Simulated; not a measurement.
# Si3Pt9Li3, PBE: a self-consistent calculation at fixed positions

Program: an electronic-structure code (development build), plane waves with its own PAW datasets. The cell is a known structure type with other elements put in, at an estimated volume. It was generated, and needn't be a real material.

## Input

Lengths are in Å, energies in eV and positions fractional. Keys for the starting density, mixing and convergence are left out.

```yaml
crystal:
  lattice:
    - [4.902483, 8.491348, 0.0]
    - [-4.902483, 8.491348, 0.0]
    - [0.0, 0.0, 2.938517]
  atoms:
    - { symbol: Si, position: [0.0, 0.0, 0.5] }
    - { symbol: Si, position: [0.3333, 0.3334, 0.0] }
    - { symbol: Si, position: [0.6667, 0.6666, 0.0] }
    - { symbol: Pt, position: [0.5169, 0.3212, 0.5] }
    - { symbol: Pt, position: [0.3212, 0.1619, 0.5] }
    - { symbol: Pt, position: [0.1619, 0.5169, 0.5] }
    - { symbol: Pt, position: [0.8381, 0.6788, 0.5] }
    - { symbol: Pt, position: [0.4831, 0.8381, 0.5] }
    - { symbol: Pt, position: [0.6788, 0.4831, 0.5] }
    - { symbol: Li, position: [0.3314, 0.6686, 0.0] }
    - { symbol: Li, position: [0.6686, 0.0, 0.0] }
    - { symbol: Li, position: [0.0, 0.3314, 0.0] }
    - { symbol: Pt, position: [0.8221, 0.1779, 0.0] }
    - { symbol: Pt, position: [0.1779, 0.0, 0.0] }
    - { symbol: Pt, position: [0.0, 0.8221, 0.0] }
kpoints:
  mp_grid: { grid: [2, 2, 6], shift: [0.0, 0.0, 0.0] }
magnetization:
  spin_polarized: false
scf:
  occupations: { method: fermi_dirac }
  lower_state_search: "off"
hamiltonian:
  pseudopotentials: { kind: paw }
  xc: pbe
basis:
  ecutwfc: 420
```

## Result

- Free energy: -115236.4796 eV per cell, -7682.4320 eV per atom (its zero depends on the PAW datasets)
- Energy extrapolated to zero smearing: -115236.3773 eV per cell
- Valence electrons: 183
- k-points at the start of the run: 12
- Spin: not polarised

Electrons near each atom are the smooth valence density's integral over a sphere (radii in Å: Si 1.40, Pt 1.40, Li 1.40). The spheres may overlap, only waves up to 11 Å⁻¹ are summed, and the values aren't ionic charges.

| Atom | Electrons |
|---|---|
| Si 1 | 4.90 |
| Si 2 | 4.93 |
| Si 3 | 4.93 |
| Pt 4 | 17.14 |
| Pt 5 | 17.14 |
| Pt 6 | 17.14 |
| Pt 7 | 17.14 |
| Pt 8 | 17.14 |
| Pt 9 | 17.14 |
| Li 10 | 2.52 |
| Li 11 | 2.52 |
| Li 12 | 2.52 |
| Pt 13 | 17.15 |
| Pt 14 | 17.15 |
| Pt 15 | 17.15 |

Long-wave Fourier components of the smooth valence density, as its integral over the cell times exp(-iG·r), in electrons:

| h k l | d, Å | Re | Im |
|---|---|---|---|
| 0 1 0 | 8.491 | 1.28 | 0.00 |
| 1 0 0 | 8.491 | 1.29 | 0.00 |
| 1 1 0 | 8.491 | 1.29 | 0.00 |
| 1 2 0 | 4.902 | 15.5 | -38.1 |
| 1 -1 0 | 4.902 | 15.5 | -38.1 |
| 2 1 0 | 4.902 | 15.5 | 38.1 |
| 0 2 0 | 4.246 | -5.95 | 0.00 |
| 2 0 0 | 4.246 | -5.95 | 0.00 |
| 2 2 0 | 4.246 | -5.95 | 0.00 |
| 1 3 0 | 3.209 | 4.16 | -1.05 |
| 1 -2 0 | 3.209 | 4.16 | -1.05 |
| 2 3 0 | 3.209 | 4.17 | -1.05 |
| 2 -1 0 | 3.209 | 4.17 | -1.05 |
| 3 1 0 | 3.209 | 4.17 | 1.05 |

This state isn't known to be the ground state.
